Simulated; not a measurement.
# Sr2FeO6, PBE: a self-consistent calculation at fixed positions

Program: an electronic-structure code (development build), plane waves with its own PAW datasets. The cell is a crystal's, with a point defect. It was generated, and needn't be a real material.

## Input

Lengths are in Å, energies in eV and positions fractional. Keys for the starting density, mixing and convergence are left out.

```yaml
crystal:
  lattice:
    - [-0.061624, 3.833035, 3.921909]
    - [4.057447, -0.132965, 3.99325]
    - [4.079058, 3.925987, -0.154576]
  atoms:
    - { symbol: Sr, position: [0.273187, 0.224098, 0.25999] }
    - { symbol: Sr, position: [0.75889, 0.752765, 0.727257] }
    - { symbol: Fe, position: [0.545441, 0.46377, 0.473696] }
    - { symbol: O, position: [0.758296, 0.249717, 0.275111] }
    - { symbol: O, position: [0.299477, 0.689769, 0.280742] }
    - { symbol: O, position: [0.229002, 0.778415, 0.744544] }
    - { symbol: O, position: [0.766412, 0.255318, 0.751348] }
    - { symbol: O, position: [0.266578, 0.268276, 0.742685] }
    - { symbol: O, position: [0.730593, 0.706127, 0.245368] }
kpoints:
  mp_grid: { grid: [4, 4, 4], shift: [0.0, 0.5, 0.5] }
magnetization:
  spin_polarized: false
scf:
  occupations: { method: fermi_dirac }
  lower_state_search: "off"
hamiltonian:
  pseudopotentials: { kind: paw }
  xc: pbe
total_charge: -1
basis:
  ecutwfc: 420
```

## Result

- Free energy: -14964.4946 eV per cell, -1662.7216 eV per atom (its zero depends on the PAW datasets)
- Energy extrapolated to zero smearing: -14964.3426 eV per cell
- Valence electrons: 73
- k-points at the start of the run: 32
- Spin: not polarised

Electrons near each atom are the smooth valence density's integral over a sphere (radii in Å: Sr 1.40, Fe 1.40, O 0.95). The spheres may overlap, only waves up to 11 Å⁻¹ are summed, and the values aren't ionic charges.

| Atom | Electrons |
|---|---|
| Sr 1 | 8.01 |
| Sr 2 | 8.01 |
| Fe 3 | 17.79 |
| O 4 | 5.66 |
| O 5 | 5.61 |
| O 6 | 5.43 |
| O 7 | 5.48 |
| O 8 | 5.50 |
| O 9 | 5.61 |

Long-wave Fourier components of the smooth valence density, as its integral over the cell times exp(-iG·r), in electrons:

| h k l | d, Å | Re | Im |
|---|---|---|---|
| 0 0 1 | 4.751 | -16.8 | -2.00 |
| 0 1 0 | 4.720 | -15.1 | -3.56 |
| 1 0 0 | 4.603 | -14.7 | 4.03 |
| 1 1 1 | 4.511 | -16.5 | -1.66 |
| 0 1 1 | 4.098 | 9.75 | 7.03 |
| 1 1 0 | 4.029 | 11.3 | -2.11 |
| 1 0 1 | 3.941 | 11.4 | 2.49 |
| 1 0 -1 | 2.904 | 10.0 | -7.62 |
| 0 1 -1 | 2.901 | 11.7 | -1.86 |
| 1 -1 0 | 2.856 | 10.5 | -5.54 |
| 1 2 1 | 2.844 | 11.3 | 4.79 |
| 1 1 2 | 2.825 | 10.4 | 8.15 |
| 2 1 1 | 2.741 | 11.3 | -1.46 |
| 1 1 -1 | 2.480 | -8.44 | 2.22 |

This state isn't known to be the ground state.
